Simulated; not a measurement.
# Co2Lu2TlLi, PBE: a self-consistent calculation at fixed positions

Program: an electronic-structure code (development build), plane waves with its own PAW datasets. The cell is a stack of two films. It was generated, and needn't be a real material.

## Input

Lengths are in Å, energies in eV and positions fractional. Keys for the starting density, mixing and convergence are left out.

```yaml
crystal:
  lattice:
    - [3.479119, -0.074034, -0.116417]
    - [0.074034, -3.334345, 0.088198]
    - [-0.363088, -0.275079, 10.986997]
  atoms:
    - { symbol: Co, position: [0.509715, 0.46098, 0.216687] }
    - { symbol: Co, position: [0.537039, 0.521192, 0.518921] }
    - { symbol: Lu, position: [0.977444, 0.975728, 0.085] }
    - { symbol: Lu, position: [0.985649, 0.992938, 0.375189] }
    - { symbol: Tl, position: [0.694439, 0.867099, 0.868293] }
    - { symbol: Li, position: [0.190168, 0.379434, 0.693815] }
kpoints:
  mp_grid: { grid: [5, 5, 2], shift: [0.0, 0.0, 0.5] }
magnetization:
  spin_polarized: false
scf:
  occupations: { method: fermi_dirac }
  lower_state_search: "off"
hamiltonian:
  pseudopotentials: { kind: paw }
  xc: pbe
basis:
  ecutwfc: 420
```

## Result

- Free energy: -51364.4853 eV per cell, -8560.7476 eV per atom (its zero depends on the PAW datasets)
- Energy extrapolated to zero smearing: -51364.3875 eV per cell
- Valence electrons: 100
- k-points at the start of the run: 25
- Spin: not polarised

Electrons near each atom are the smooth valence density's integral over a sphere (radii in Å: Co 1.39, Lu 1.40, Tl 1.40, Li 1.40). The spheres may overlap, only waves up to 11 Å⁻¹ are summed, and the values aren't ionic charges.

| Atom | Electrons |
|---|---|
| Co 1 | 16.54 |
| Co 2 | 16.27 |
| Lu 3 | 23.05 |
| Lu 4 | 22.95 |
| Tl 5 | 11.41 |
| Li 6 | 2.61 |

Long-wave Fourier components of the smooth valence density, as its integral over the cell times exp(-iG·r), in electrons:

| h k l | d, Å | Re | Im |
|---|---|---|---|
| 0 0 1 | 10.957 | -2.02 | -31.9 |
| 0 0 2 | 5.478 | 8.73 | 1.66 |
| 0 0 3 | 3.652 | -13.1 | -12.4 |
| 1 0 0 | 3.471 | 8.21 | 13.9 |
| 1 0 -1 | 3.376 | 11.4 | 15.6 |
| 0 1 0 | 3.329 | 13.8 | 6.46 |
| 1 0 1 | 3.245 | 9.95 | -7.92 |
| 0 1 1 | 3.233 | 12.4 | -4.76 |
| 0 1 -1 | 3.138 | 20.4 | 11.7 |
| 1 0 -2 | 3.027 | 13.6 | -3.39 |
| 0 1 2 | 2.915 | 2.65 | 21.5 |
| 1 0 2 | 2.845 | 1.61 | 11.2 |
| 0 1 -2 | 2.779 | 12.3 | -8.74 |
| 0 0 4 | 2.739 | -12.2 | -9.32 |

This state isn't known to be the ground state.
